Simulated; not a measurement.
# LuZr, a composed functional: a self-consistent calculation at fixed positions

Program: an electronic-structure code (development build), plane waves with its own PAW datasets. The cell is a known structure type with other elements put in, then strained and with its atoms displaced. It was generated, and needn't be a real material.

## Input

Lengths are in Å, energies in eV and positions fractional. Keys for the starting density, mixing and convergence are left out.

```yaml
crystal:
  lattice:
    - [3.824279, 0.021972, 0.030195]
    - [0.021972, 3.824908, 0.002591]
    - [0.030195, 0.002591, 3.785676]
  atoms:
    - { symbol: Lu, position: [0.040312, 0.932038, 0.012936] }
    - { symbol: Zr, position: [0.50309, 0.449262, 0.583322] }
kpoints:
  mp_grid: { grid: [5, 5, 5], shift: [0.0, 0.5, 0.0] }
magnetization:
  spin_polarized: false
scf:
  occupations: { method: gaussian, width: 0.2683 }
  lower_state_search: "off"
hamiltonian:
  pseudopotentials: { kind: paw }
  xc: { exchange: { slater: 0.13, rpbe: 0.87 }, correlation: pbe }
basis:
  ecutwfc: 420
```

## Result

- Free energy: -18870.7392 eV per cell, -9435.3696 eV per atom (its zero depends on the PAW datasets)
- Energy extrapolated to zero smearing: -18870.6579 eV per cell
- Valence electrons: 37
- k-points at the start of the run: 63
- Spin: not polarised

Electrons near each atom are the smooth valence density's integral over a sphere (radii in Å: Lu 1.40, Zr 1.40). The spheres may overlap, only waves up to 11 Å⁻¹ are summed, and the values aren't ionic charges.

| Atom | Electrons |
|---|---|
| Lu 1 | 22.88 |
| Zr 2 | 9.92 |

Long-wave Fourier components of the smooth valence density, as its integral over the cell times exp(-iG·r), in electrons:

| h k l | d, Å | Re | Im |
|---|---|---|---|
| 0 1 0 | 3.825 | 10.5 | 5.69 |
| 1 0 0 | 3.824 | 11.3 | -4.74 |
| 0 0 1 | 3.785 | 12.8 | 2.19 |
| 1 1 0 | 2.720 | 20.8 | 4.31 |
| 1 0 1 | 2.712 | 19.6 | -7.95 |
| 0 1 1 | 2.692 | 20.0 | 4.39 |
| 0 1 -1 | 2.689 | 17.4 | 11.6 |
| 1 -1 0 | 2.689 | 17.2 | -11.7 |
| 1 0 -1 | 2.669 | 20.1 | -0.29 |
| 1 1 1 | 2.222 | 10.1 | 2.11 |
| 1 -1 1 | 2.203 | 7.49 | -6.62 |
| 1 1 -1 | 2.196 | 10.7 | 0.74 |
| 1 -1 -1 | 2.182 | 7.63 | -8.31 |
| 0 2 0 | 1.912 | 10.3 | 10.9 |

This state isn't known to be the ground state.
